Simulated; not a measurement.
# N2As2Mo6, LDA with spin-orbit coupling: a self-consistent calculation at fixed positions

Program: an electronic-structure code (development build), plane waves with its own PAW datasets. The cell is a known structure type with other elements put in, at an estimated volume. It was generated, and needn't be a real material.

## Input

Lengths are in Å, energies in eV and positions fractional. Keys for the starting density, mixing and convergence are left out.

```yaml
crystal:
  lattice:
    - [0.0, 5.576389, 0.0]
    - [5.576389, 0.0, 0.0]
    - [2.788195, 2.788195, -4.195817]
  atoms:
    - { symbol: "N", position: [0.0, 0.0, 0.0] }
    - { symbol: "N", position: [0.5, 0.5, 0.0] }
    - { symbol: As, position: [0.75, 0.25, 0.5] }
    - { symbol: As, position: [0.25, 0.75, 0.5] }
    - { symbol: Mo, position: [0.685, 0.185, 0.0] }
    - { symbol: Mo, position: [0.185, 0.315, 0.0] }
    - { symbol: Mo, position: [0.315, 0.815, 0.0] }
    - { symbol: Mo, position: [0.815, 0.685, 0.0] }
    - { symbol: Mo, position: [0.25, 0.25, 0.5] }
    - { symbol: Mo, position: [0.75, 0.75, 0.5] }
kpoints:
  mp_grid: { grid: [4, 4, 4], shift: [0.0, 0.0, 0.5] }
magnetization:
  noncollinear: true
  spin_orbit: true
scf:
  occupations: { method: fermi_dirac }
hamiltonian:
  pseudopotentials: { kind: paw_fr }
  xc: lda
basis:
  ecutwfc: 420
```

## Result

- Free energy: -39362.1099 eV per cell, -3936.2110 eV per atom (its zero depends on the PAW datasets)
- Energy extrapolated to zero smearing: -39361.9962 eV per cell
- Valence electrons: 124
- k-points at the start of the run: 64 (the crystal's symmetry wasn't imposed)
- Spin: spinor wavefunctions, with every site's spin moment under 0.01 μB

Electrons near each atom are the smooth valence density's integral over a sphere (radii in Å: N 1.02, As 1.40, Mo 1.40). The spheres may overlap, only waves up to 11 Å⁻¹ are summed, and the values aren't ionic charges.

| Atom | Electrons |
|---|---|
| N 1 | 5.30 |
| N 2 | 5.30 |
| As 3 | 14.54 |
| As 4 | 14.54 |
| Mo 5 | 13.19 |
| Mo 6 | 13.19 |
| Mo 7 | 13.19 |
| Mo 8 | 13.19 |
| Mo 9 | 12.97 |
| Mo 10 | 12.97 |

Long-wave Fourier components of the smooth valence density, as its integral over the cell times exp(-iG·r), in electrons:

| h k l | d, Å | Re | Im |
|---|---|---|---|
| 0 0 1 | 4.196 | 4.28 | 0.00 |
| 1 -1 0 | 3.943 | -2.29 | 0.00 |
| 1 1 1 | 3.943 | -2.29 | 0.00 |
| 1 1 2 | 2.873 | 6.42 | 0.00 |
| 1 -1 1 | 2.873 | 6.42 | 0.00 |
| 1 -1 -1 | 2.873 | 6.42 | 0.00 |
| 1 1 0 | 2.873 | 6.42 | 0.00 |
| 0 2 1 | 2.788 | 20.1 | 0.00 |
| 2 0 1 | 2.788 | 20.1 | 0.00 |
| 1 2 2 | 2.390 | 15.7 | 0.00 |
| 2 1 2 | 2.390 | -15.7 | 0.00 |
| 1 -2 -1 | 2.390 | -15.7 | 0.00 |
| 2 -1 1 | 2.390 | 15.7 | 0.00 |
| 1 -2 0 | 2.390 | -15.7 | 0.00 |

This state isn't known to be the ground state.
